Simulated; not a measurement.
# LaBr2, a composed functional: a self-consistent calculation at fixed positions

Program: an electronic-structure code (development build), plane waves with its own PAW datasets. The cell is a known structure type with other elements put in, at an estimated volume. It was generated, and needn't be a real material.

## Input

Lengths are in Å, energies in eV and positions fractional. Keys for the starting density, mixing and convergence are left out.

```yaml
crystal:
  lattice:
    - [2.510728, 4.348709, 0.0]
    - [-2.510728, 4.348709, 0.0]
    - [0.0, 0.0, 4.413566]
  atoms:
    - { symbol: La, position: [0.0, 0.0, 0.0] }
    - { symbol: Br, position: [0.3333, 0.3334, 0.5] }
    - { symbol: Br, position: [0.6666, 0.6667, 0.5] }
kpoints:
  mp_grid: { grid: [3, 3, 2], shift: [0, 0, 0] }
magnetization:
  spin_polarized: false
scf:
  occupations: { method: cold, width: 0.0327 }
hamiltonian:
  pseudopotentials: { kind: paw }
  xc:
    exchange: hjs_pbesol
    correlation: pbesol
    exx: { coeff: 0.207, omega: 0.237 }
basis:
  ecutwfc: 420
```

## Result

The hybrid ran on the mesh above. Its free energy and density were then corrected to a 4×4×4 mesh, by adding the change that a PBEsol run showed between the two meshes.

- Free energy: -11684.9363 eV per cell, -3894.9788 eV per atom (its zero depends on the PAW datasets)
- Valence electrons: 25
- k-points at the start of the run: 8
- Spin: not polarised

Electrons near each atom are the smooth valence density's integral over a sphere (radii in Å: La 1.40, Br 1.40). The spheres may overlap, only waves up to 11 Å⁻¹ are summed, and the values aren't ionic charges.

| Atom | Electrons |
|---|---|
| La 1 | 7.99 |
| Br 2 | 6.12 |
| Br 3 | 6.12 |

Long-wave Fourier components of the smooth valence density, as its integral over the cell times exp(-iG·r), in electrons:

| h k l | d, Å | Re | Im |
|---|---|---|---|
| 0 0 1 | 4.414 | -3.23 | 0.00 |
| 1 1 0 | 4.349 | 1.67 | 0.00 |
| 0 1 0 | 4.349 | 1.66 | 0.00 |
| 1 0 0 | 4.349 | 1.66 | 0.00 |
| 1 1 1 | 3.098 | 7.10 | 0.00 |
| 1 1 -1 | 3.098 | 7.10 | 0.00 |
| 0 1 1 | 3.098 | 7.10 | 0.00 |
| 0 1 -1 | 3.098 | 7.10 | 0.00 |
| 1 0 1 | 3.098 | 7.10 | 0.00 |
| 1 0 -1 | 3.098 | 7.10 | 0.00 |
| 1 2 0 | 2.511 | 6.72 | 0.00 |
| 2 1 0 | 2.511 | 6.72 | 0.00 |
| 1 -1 0 | 2.511 | 6.71 | 0.00 |
| 0 0 2 | 2.207 | 4.46 | 0.00 |

This state isn't known to be the ground state.
